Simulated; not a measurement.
# Cu2Na2Te2, PBE: a self-consistent calculation at fixed positions

Program: an electronic-structure code (development build), plane waves with its own PAW datasets. The cell is strained, with displaced atoms. It was generated, and needn't be a real material.

## Input

Lengths are in Å, energies in eV and positions fractional. Keys for the starting density, mixing and convergence are left out.

```yaml
crystal:
  lattice:
    - [4.448027, 0.061301, 0.06498]
    - [0.061301, 4.262222, 0.034492]
    - [0.105482, 0.05599, 6.862533]
  atoms:
    - { symbol: Cu, position: [0.748801, 0.232181, 0.51568], spin: 1, spin_axis: [0.05813, 0.99825, 0.01072] }
    - { symbol: Cu, position: [0.234151, 0.757669, 0.508715], spin: 1, spin_axis: [-0.47909, -0.84669, -0.23149] }
    - { symbol: Na, position: [0.238857, 0.244985, 0.169343] }
    - { symbol: Na, position: [0.762566, 0.742904, 0.831739] }
    - { symbol: Te, position: [0.219963, 0.259961, 0.721851] }
    - { symbol: Te, position: [0.776907, 0.745031, 0.282851] }
kpoints:
  mp_grid: { grid: [4, 4, 3], shift: [0.5, 0.5, 0.5] }
magnetization:
  noncollinear: true
  spin_orbit: false
scf:
  occupations: { method: gaussian, width: 0.0404 }
hamiltonian:
  pseudopotentials: { kind: paw }
  xc: pbe
basis:
  ecutwfc: 420
```

## Result

- Free energy: -30185.7472 eV per cell, -5030.9579 eV per atom (its zero depends on the PAW datasets)
- Energy extrapolated to zero smearing: -30185.7472 eV per cell
- Valence electrons: 88
- k-points at the start of the run: 24
- Spin: spinor wavefunctions, with every site's spin moment under 0.01 μB

Electrons near each atom are the smooth valence density's integral over a sphere (radii in Å: Cu 1.40, Na 1.40, Te 1.40). The spheres may overlap, only waves up to 11 Å⁻¹ are summed, and the values aren't ionic charges.

| Atom | Electrons |
|---|---|
| Cu 1 | 18.54 |
| Cu 2 | 18.56 |
| Na 3 | 8.32 |
| Na 4 | 8.32 |
| Te 5 | 14.32 |
| Te 6 | 14.25 |

Long-wave Fourier components of the smooth valence density, as the integral over the cell of the density times exp(-iG·r), in electrons:

| h k l | d, Å | Re | Im |
|---|---|---|---|
| 0 0 1 | 6.860 | -33.1 | 2.78 |
| 1 0 0 | 4.445 | 7.08 | 0.13 |
| 0 1 0 | 4.261 | 1.42 | 0.11 |
| 1 0 1 | 3.782 | 6.75 | 0.04 |
| 1 0 -1 | 3.681 | -9.81 | -0.66 |
| 0 1 1 | 3.645 | 7.35 | -1.02 |
| 0 1 -1 | 3.594 | -11.9 | 0.18 |
| 0 0 2 | 3.430 | 3.55 | -4.09 |
| 1 1 0 | 3.119 | -3.21 | 2.20 |
| 1 -1 0 | 3.034 | 2.69 | -0.72 |
| 1 1 1 | 2.875 | -30.0 | -0.59 |
| 1 1 -1 | 2.806 | -32.3 | -4.75 |
| 1 -1 1 | 2.784 | 27.9 | -1.94 |
| 1 -1 -1 | 2.765 | 33.7 | 2.56 |

This state isn't known to be the ground state.
